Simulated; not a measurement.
# NaK3Be2F8, a composed functional: a self-consistent calculation at fixed positions

Program: an electronic-structure code (development build), plane waves with its own PAW datasets. The cell is a known structure type with other elements put in, then strained and with its atoms displaced. It was generated, and needn't be a real material.

## Input

Lengths are in Å, energies in eV and positions fractional. Keys for the starting density, mixing and convergence are left out.

```yaml
crystal:
  lattice:
    - [5.667742, -0.008642, -0.000504]
    - [-2.841355, 4.865371, 0.045207]
    - [-0.000656, 0.067568, 7.274103]
  atoms:
    - { symbol: Na, position: [0.005419, 0.989481, 0.00732] }
    - { symbol: K, position: [0.985132, 0.975708, 0.481215] }
    - { symbol: K, position: [0.319504, 0.675237, 0.138169] }
    - { symbol: K, position: [0.651244, 0.308221, 0.872436] }
    - { symbol: Be, position: [0.345207, 0.678928, 0.747982] }
    - { symbol: Be, position: [0.634675, 0.286347, 0.268483] }
    - { symbol: F, position: [0.343969, 0.649307, 0.53894] }
    - { symbol: F, position: [0.670691, 0.346712, 0.482997] }
    - { symbol: F, position: [0.165561, 0.836347, 0.828991] }
    - { symbol: F, position: [0.179638, 0.379512, 0.837615] }
    - { symbol: F, position: [0.612674, 0.830092, 0.840151] }
    - { symbol: F, position: [0.828771, 0.194107, 0.165816] }
    - { symbol: F, position: [0.366527, 0.160383, 0.187874] }
    - { symbol: F, position: [0.828463, 0.610791, 0.156091] }
kpoints:
  mp_grid: { grid: [4, 4, 3], shift: [0.5, 0.5, 0.5] }
magnetization:
  spin_polarized: false
scf:
  occupations: { method: fermi_dirac }
  lower_state_search: "off"
hamiltonian:
  pseudopotentials: { kind: paw }
  xc: { exchange: r2scan, correlation: pbe }
basis:
  ecutwfc: 500
```

## Result

- Free energy: -12802.8238 eV per cell, -914.4874 eV per atom (its zero depends on the PAW datasets)
- Energy extrapolated to zero smearing: -12802.8238 eV per cell
- Valence electrons: 96
- k-points at the start of the run: 24
- Spin: not polarised

Electrons near each atom are the smooth valence density's integral over a sphere (radii in Å: Na 1.40, K 1.40, Be 1.31, F 0.96). The spheres may overlap, only waves up to 11 Å⁻¹ are summed, and the values aren't ionic charges.

| Atom | Electrons |
|---|---|
| Na 1 | 8.72 |
| K 2 | 7.79 |
| K 3 | 7.88 |
| K 4 | 7.88 |
| Be 5 | 5.45 |
| Be 6 | 5.19 |
| F 7 | 6.80 |
| F 8 | 6.77 |
| F 9 | 6.79 |
| F 10 | 6.81 |
| F 11 | 6.85 |
| F 12 | 6.81 |
| F 13 | 6.86 |
| F 14 | 6.80 |

Long-wave Fourier components of the smooth valence density, as its integral over the cell times exp(-iG·r), in electrons:

| h k l | d, Å | Re | Im |
|---|---|---|---|
| 0 0 1 | 7.273 | 17.8 | -0.94 |
| 1 -1 0 | 4.903 | -0.82 | -2.10 |
| 1 0 0 | 4.890 | 2.63 | -0.65 |
| 0 1 0 | 4.860 | 3.03 | 0.50 |
| 1 -1 -1 | 4.083 | 8.62 | -0.76 |
| 0 1 1 | 4.076 | -1.43 | -0.71 |
| 1 0 1 | 4.075 | 11.7 | -2.96 |
| 1 -1 1 | 4.048 | -7.27 | -0.19 |
| 1 0 -1 | 4.041 | -1.08 | 1.58 |
| 0 1 -1 | 4.007 | 12.4 | 0.51 |
| 0 0 2 | 3.637 | 3.54 | 0.18 |
| 0 1 2 | 2.938 | 6.37 | 4.93 |
| 1 -1 -2 | 2.934 | 7.81 | -2.52 |
| 1 0 2 | 2.931 | 5.70 | 2.70 |

This state isn't known to be the ground state.
